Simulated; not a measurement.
# Lu4Ba2O9, r2SCAN: a self-consistent calculation at fixed positions

Program: an electronic-structure code (development build), plane waves with its own PAW datasets. The cell is a crystal's, with a point defect. It was generated, and needn't be a real material.

## Input

Lengths are in Å, energies in eV and positions fractional. Keys for the starting density, mixing and convergence are left out.

```yaml
crystal:
  lattice:
    - [3.071302, 5.284969, 0.007661]
    - [-3.042656, 5.26843, -0.005248]
    - [0.008115, -3.515893, 8.358106]
  atoms:
    - { symbol: Lu, position: [0.430791, 0.427216, 0.288444] }
    - { symbol: Lu, position: [0.893496, 0.854501, 0.595553] }
    - { symbol: Ba, position: [0.172268, 0.227544, 0.532236] }
    - { symbol: Lu, position: [0.760474, 0.722581, 0.196671] }
    - { symbol: Lu, position: [0.293308, 0.299354, 0.93984] }
    - { symbol: Ba, position: [0.601633, 0.55641, 0.766813] }
    - { symbol: O, position: [0.148963, 0.047528, 0.773176] }
    - { symbol: O, position: [0.586588, 0.12563, 0.767065] }
    - { symbol: O, position: [0.989291, 0.593731, 0.747288] }
    - { symbol: O, position: [0.096368, 0.633635, 0.401583] }
    - { symbol: O, position: [0.716386, 0.117053, 0.440649] }
    - { symbol: O, position: [0.592622, 0.728976, 0.41919] }
    - { symbol: O, position: [0.077523, 0.470565, 0.097173] }
    - { symbol: O, position: [0.560451, 0.073259, 0.117872] }
    - { symbol: O, position: [0.439818, 0.578673, 0.134171] }
kpoints:
  mp_grid: { grid: [4, 4, 2], shift: [0.5, 0.0, 0.5] }
magnetization:
  spin_polarized: false
scf:
  occupations: { method: fermi_dirac, width: 0.1271 }
  lower_state_search: "off"
hamiltonian:
  pseudopotentials: { kind: paw }
  xc: r2scan
total_charge: -2
basis:
  ecutwfc: 500
```

## Result

- Free energy: -76024.8865 eV per cell, -5068.3258 eV per atom (its zero depends on the PAW datasets)
- Energy extrapolated to zero smearing: -76024.8865 eV per cell
- Valence electrons: 176
- k-points at the start of the run: 16
- Spin: not polarised

Electrons near each atom are the smooth valence density's integral over a sphere (radii in Å: Lu 1.40, Ba 1.40, O 0.95). The spheres may overlap, only waves up to 11 Å⁻¹ are summed, and the values aren't ionic charges.

| Atom | Electrons |
|---|---|
| Lu 1 | 23.51 |
| Lu 2 | 23.25 |
| Ba 3 | 7.47 |
| Lu 4 | 23.18 |
| Lu 5 | 23.49 |
| Ba 6 | 7.40 |
| O 7 | 5.73 |
| O 8 | 5.65 |
| O 9 | 5.72 |
| O 10 | 5.78 |
| O 11 | 5.71 |
| O 12 | 5.68 |
| O 13 | 5.89 |
| O 14 | 5.81 |
| O 15 | 5.79 |

Long-wave Fourier components of the smooth valence density, as its integral over the cell times exp(-iG·r), in electrons:

| h k l | d, Å | Re | Im |
|---|---|---|---|
| 0 0 1 | 8.359 | -3.78 | -15.4 |
| 1 0 0 | 5.192 | -11.9 | 4.64 |
| 1 1 -1 | 5.163 | -30.7 | -9.32 |
| 0 1 0 | 5.161 | -22.5 | 6.52 |
| 1 0 -1 | 4.877 | -29.1 | -51.4 |
| 0 1 -1 | 4.870 | -31.3 | -53.6 |
| 1 1 0 | 4.864 | -35.4 | 51.4 |
| 0 0 2 | 4.179 | -17.4 | -8.97 |
| 1 0 1 | 4.056 | -8.11 | 6.02 |
| 1 1 -2 | 4.036 | -15.7 | -6.75 |
| 0 1 1 | 4.031 | -3.42 | 6.29 |
| 0 1 -2 | 3.642 | -15.7 | -1.94 |
| 1 0 -2 | 3.637 | -14.2 | 4.75 |
| 1 1 1 | 3.636 | -17.5 | -8.73 |

This state isn't known to be the ground state.
